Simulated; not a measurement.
# Pd3PtF6LaAl3, r2SCAN: a self-consistent calculation at fixed positions

Program: an electronic-structure code (development build), plane waves with its own PAW datasets. The cell is a stack of two films. It was generated, and needn't be a real material.

## Input

Lengths are in Å, energies in eV and positions fractional. Keys for the starting density, mixing and convergence are left out.

```yaml
crystal:
  lattice:
    - [5.30553, -0.045294, -0.071632]
    - [-2.364654, -4.678662, -0.017824]
    - [-0.111481, 0.093662, 8.741258]
  atoms:
    - { symbol: Pd, position: [0.496004, 0.783626, 0.370199] }
    - { symbol: Pt, position: [0.149231, 0.102087, 0.143527] }
    - { symbol: F, position: [0.416109, 0.384694, 0.016759] }
    - { symbol: F, position: [0.336762, 0.893422, 0.166039] }
    - { symbol: F, position: [0.251222, 0.323504, 0.326519] }
    - { symbol: F, position: [0.825177, 0.779253, 0.257307] }
    - { symbol: F, position: [0.924227, 0.308431, 0.103189] }
    - { symbol: F, position: [0.713152, 0.238484, 0.416349] }
    - { symbol: Pd, position: [0.778441, 0.918878, 0.859306] }
    - { symbol: Pd, position: [0.426725, 0.219097, 0.848891] }
    - { symbol: La, position: [0.113613, 0.598263, 0.869045] }
    - { symbol: Al, position: [0.123845, 0.10016, 0.616566] }
    - { symbol: Al, position: [0.601589, 0.076508, 0.616564] }
    - { symbol: Al, position: [0.606831, 0.595612, 0.6124] }
kpoints:
  mp_grid: { grid: [4, 4, 2], shift: [0.5, 0.0, 0.0] }
magnetization:
  spin_polarized: false
scf:
  occupations: { method: fermi_dirac }
  lower_state_search: "off"
hamiltonian:
  pseudopotentials: { kind: paw }
  xc: r2scan
basis:
  ecutwfc: 500
```

## Result

- Free energy: -46234.1667 eV per cell, -3302.4405 eV per atom (its zero depends on the PAW datasets)
- Energy extrapolated to zero smearing: -46234.0858 eV per cell
- Valence electrons: 134
- k-points at the start of the run: 16
- Spin: not polarised

Electrons near each atom are the smooth valence density's integral over a sphere (radii in Å: Pd 1.40, Pt 1.40, F 0.96, La 1.40, Al 1.40). The spheres may overlap, only waves up to 11 Å⁻¹ are summed, and the values aren't ionic charges.

| Atom | Electrons |
|---|---|
| Pd 1 | 17.31 |
| Pt 2 | 17.82 |
| F 3 | 6.99 |
| F 4 | 6.88 |
| F 5 | 6.78 |
| F 6 | 6.71 |
| F 7 | 6.75 |
| F 8 | 6.70 |
| Pd 9 | 17.36 |
| Pd 10 | 18.19 |
| La 11 | 8.18 |
| Al 12 | 2.08 |
| Al 13 | 2.55 |
| Al 14 | 2.16 |

Long-wave Fourier components of the smooth valence density, as its integral over the cell times exp(-iG·r), in electrons:

| h k l | d, Å | Re | Im |
|---|---|---|---|
| 0 0 1 | 8.738 | 26.5 | -13.7 |
| 1 0 0 | 4.754 | -14.8 | -7.57 |
| 0 1 0 | 4.698 | 22.9 | -9.90 |
| 1 -1 0 | 4.480 | 18.9 | 8.57 |
| 0 0 2 | 4.369 | -13.9 | 29.8 |
| 1 0 -1 | 4.235 | 23.7 | -6.74 |
| 0 1 -1 | 4.175 | 2.14 | -11.8 |
| 1 0 1 | 4.119 | -0.43 | -14.2 |
| 0 1 1 | 4.102 | 12.0 | -17.1 |
| 1 -1 -1 | 4.004 | 5.25 | -9.90 |
| 1 -1 1 | 3.969 | 24.3 | -13.3 |
| 1 0 -2 | 3.271 | 12.0 | 28.4 |
| 0 1 -2 | 3.233 | -0.74 | -8.15 |
| 0 1 2 | 3.166 | -20.8 | -8.67 |

This state isn't known to be the ground state.
